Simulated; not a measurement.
# Ge2Hf2O8, r2SCAN: a self-consistent calculation at fixed positions

Program: an electronic-structure code (development build), plane waves with its own PAW datasets. The cell is disordered. It was generated, and needn't be a real material.

## Input

Lengths are in Å, energies in eV and positions fractional. Keys for the starting density, mixing and convergence are left out.

```yaml
crystal:
  lattice:
    - [5.154494, 0.644363, -0.136351]
    - [0.698511, 4.97588, -0.277667]
    - [0.5002, -0.125063, 5.380878]
  atoms:
    - { symbol: Ge, position: [0.450046, 0.273436, 0.176064] }
    - { symbol: Ge, position: [0.082808, 0.554453, 0.647787] }
    - { symbol: Hf, position: [0.694314, 0.701449, 0.093553] }
    - { symbol: Hf, position: [0.839714, 0.12833, 0.758629] }
    - { symbol: O, position: [0.985024, 0.937499, 0.322827] }
    - { symbol: O, position: [0.845046, 0.392366, 0.405961] }
    - { symbol: O, position: [0.281664, 0.679314, 0.33729] }
    - { symbol: O, position: [0.284199, 0.20786, 0.831562] }
    - { symbol: O, position: [0.305405, 0.850999, 0.624716] }
    - { symbol: O, position: [0.442347, 0.114701, 0.528484] }
    - { symbol: O, position: [0.497837, 0.4514, 0.538869] }
    - { symbol: O, position: [0.10215, 0.146895, 0.122523] }
kpoints:
  mp_grid: { grid: [4, 4, 4], shift: [0.5, 0.5, 0.0] }
magnetization:
  spin_polarized: false
scf:
  occupations: { method: methfessel_paxton, width: 0.0128 }
  lower_state_search: "off"
hamiltonian:
  pseudopotentials: { kind: paw }
  xc: r2scan
basis:
  ecutwfc: 500
```

## Result

- Free energy: -44595.5936 eV per cell, -3716.2995 eV per atom (its zero depends on the PAW datasets)
- Energy extrapolated to zero smearing: -44595.5935 eV per cell
- Valence electrons: 128
- k-points at the start of the run: 32
- Spin: not polarised

Electrons near each atom are the smooth valence density's integral over a sphere (radii in Å: Ge 1.40, Hf 1.40, O 0.95). The spheres may overlap, only waves up to 11 Å⁻¹ are summed, and the values aren't ionic charges.

| Atom | Electrons |
|---|---|
| Ge 1 | 13.23 |
| Ge 2 | 13.17 |
| Hf 3 | 23.71 |
| Hf 4 | 23.76 |
| O 5 | 5.50 |
| O 6 | 5.60 |
| O 7 | 5.57 |
| O 8 | 5.60 |
| O 9 | 5.55 |
| O 10 | 5.56 |
| O 11 | 5.61 |
| O 12 | 5.51 |

Long-wave Fourier components of the smooth valence density, as the integral over the cell of the density times exp(-iG·r), in electrons:

| h k l | d, Å | Re | Im |
|---|---|---|---|
| 0 0 1 | 5.376 | 0.47 | 3.41 |
| 1 0 0 | 4.998 | 1.52 | 14.0 |
| 0 1 0 | 4.840 | 0.87 | -9.43 |
| 1 1 0 | 4.060 | 2.40 | 3.32 |
| 1 0 1 | 3.822 | -7.21 | 36.7 |
| 0 1 -1 | 3.758 | -10.2 | -6.62 |
| 1 0 -1 | 3.518 | -5.60 | -1.39 |
| 0 1 1 | 3.454 | 19.5 | 13.7 |
| 1 1 -1 | 3.245 | -8.59 | -22.8 |
| 1 1 1 | 3.234 | -23.8 | 2.18 |
| 1 -1 0 | 3.089 | 10.7 | 3.48 |
| 1 -1 1 | 2.809 | 10.0 | -21.8 |
| 0 0 2 | 2.688 | -15.1 | -26.2 |
| 1 -1 -1 | 2.564 | 46.1 | 25.0 |

This state isn't known to be the ground state.
